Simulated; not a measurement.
# Sr2Ni6O8, PBE: a self-consistent calculation at fixed positions

Program: an electronic-structure code (development build), plane waves with its own PAW datasets. The cell is a known structure type with other elements put in, at an estimated volume. It was generated, and needn't be a real material.

## Input

Lengths are in Å, energies in eV and positions fractional. Keys for the starting density, mixing and convergence are left out.

```yaml
crystal:
  lattice:
    - [5.656742, 0.0, 0.0]
    - [0.0, 5.656742, 0.0]
    - [0.0, 0.0, 5.656742]
  atoms:
    - { symbol: Sr, position: [0.0, 0.0, 0.0] }
    - { symbol: Sr, position: [0.5, 0.5, 0.5] }
    - { symbol: Ni, position: [0.25, 0.0, 0.5] }
    - { symbol: Ni, position: [0.5, 0.75, 0.0] }
    - { symbol: Ni, position: [0.75, 0.0, 0.5] }
    - { symbol: Ni, position: [0.5, 0.25, 0.0] }
    - { symbol: Ni, position: [0.0, 0.5, 0.75] }
    - { symbol: Ni, position: [0.0, 0.5, 0.25] }
    - { symbol: O, position: [0.25, 0.25, 0.25] }
    - { symbol: O, position: [0.25, 0.75, 0.75] }
    - { symbol: O, position: [0.75, 0.75, 0.25] }
    - { symbol: O, position: [0.75, 0.25, 0.75] }
    - { symbol: O, position: [0.75, 0.75, 0.75] }
    - { symbol: O, position: [0.75, 0.25, 0.25] }
    - { symbol: O, position: [0.25, 0.25, 0.75] }
    - { symbol: O, position: [0.25, 0.75, 0.25] }
kpoints:
  mp_grid: { grid: [3, 3, 3], shift: [0.0, 0.0, 0.0] }
magnetization:
  spin_polarized: false
scf:
  occupations: { method: gaussian, width: 0.1423 }
  lower_state_search: "off"
hamiltonian:
  pseudopotentials: { kind: paw }
  xc: pbe
basis:
  ecutwfc: 420
```

## Result

- Free energy: -46666.1666 eV per cell, -2916.6354 eV per atom (its zero depends on the PAW datasets)
- Energy extrapolated to zero smearing: -46666.1421 eV per cell
- Valence electrons: 176
- k-points at the start of the run: 4
- Spin: not polarised

Electrons near each atom are the smooth valence density's integral over a sphere (radii in Å: Sr 1.40, Ni 1.38, O 0.95). The spheres may overlap, only waves up to 11 Å⁻¹ are summed, and the values aren't ionic charges.

| Atom | Electrons |
|---|---|
| Sr 1 | 8.39 |
| Sr 2 | 8.39 |
| Ni 3 | 17.74 |
| Ni 4 | 17.74 |
| Ni 5 | 17.74 |
| Ni 6 | 17.74 |
| Ni 7 | 17.74 |
| Ni 8 | 17.74 |
| O 9 | 5.64 |
| O 10 | 5.64 |
| O 11 | 5.64 |
| O 12 | 5.64 |
| O 13 | 5.64 |
| O 14 | 5.64 |
| O 15 | 5.64 |
| O 16 | 5.64 |

Long-wave Fourier components of the smooth valence density, as its integral over the cell times exp(-iG·r), in electrons:

| h k l | d, Å | Re | Im |
|---|---|---|---|
| 0 1 1 | 4.000 | -17.5 | 0.00 |
| 0 1 -1 | 4.000 | -17.5 | 0.00 |
| 1 0 1 | 4.000 | -17.5 | 0.00 |
| 1 0 -1 | 4.000 | -17.5 | 0.00 |
| 1 1 0 | 4.000 | -17.5 | 0.00 |
| 1 -1 0 | 4.000 | -17.5 | 0.00 |
| 0 0 2 | 2.828 | 1.04 | 0.00 |
| 0 2 0 | 2.828 | 1.04 | 0.00 |
| 2 0 0 | 2.828 | 1.04 | 0.00 |
| 0 1 2 | 2.530 | 49.4 | 0.00 |
| 0 1 -2 | 2.530 | 49.4 | 0.00 |
| 0 2 1 | 2.530 | -49.4 | 0.00 |
| 0 2 -1 | 2.530 | -49.4 | 0.00 |
| 1 0 2 | 2.530 | -49.4 | 0.00 |

This state isn't known to be the ground state.
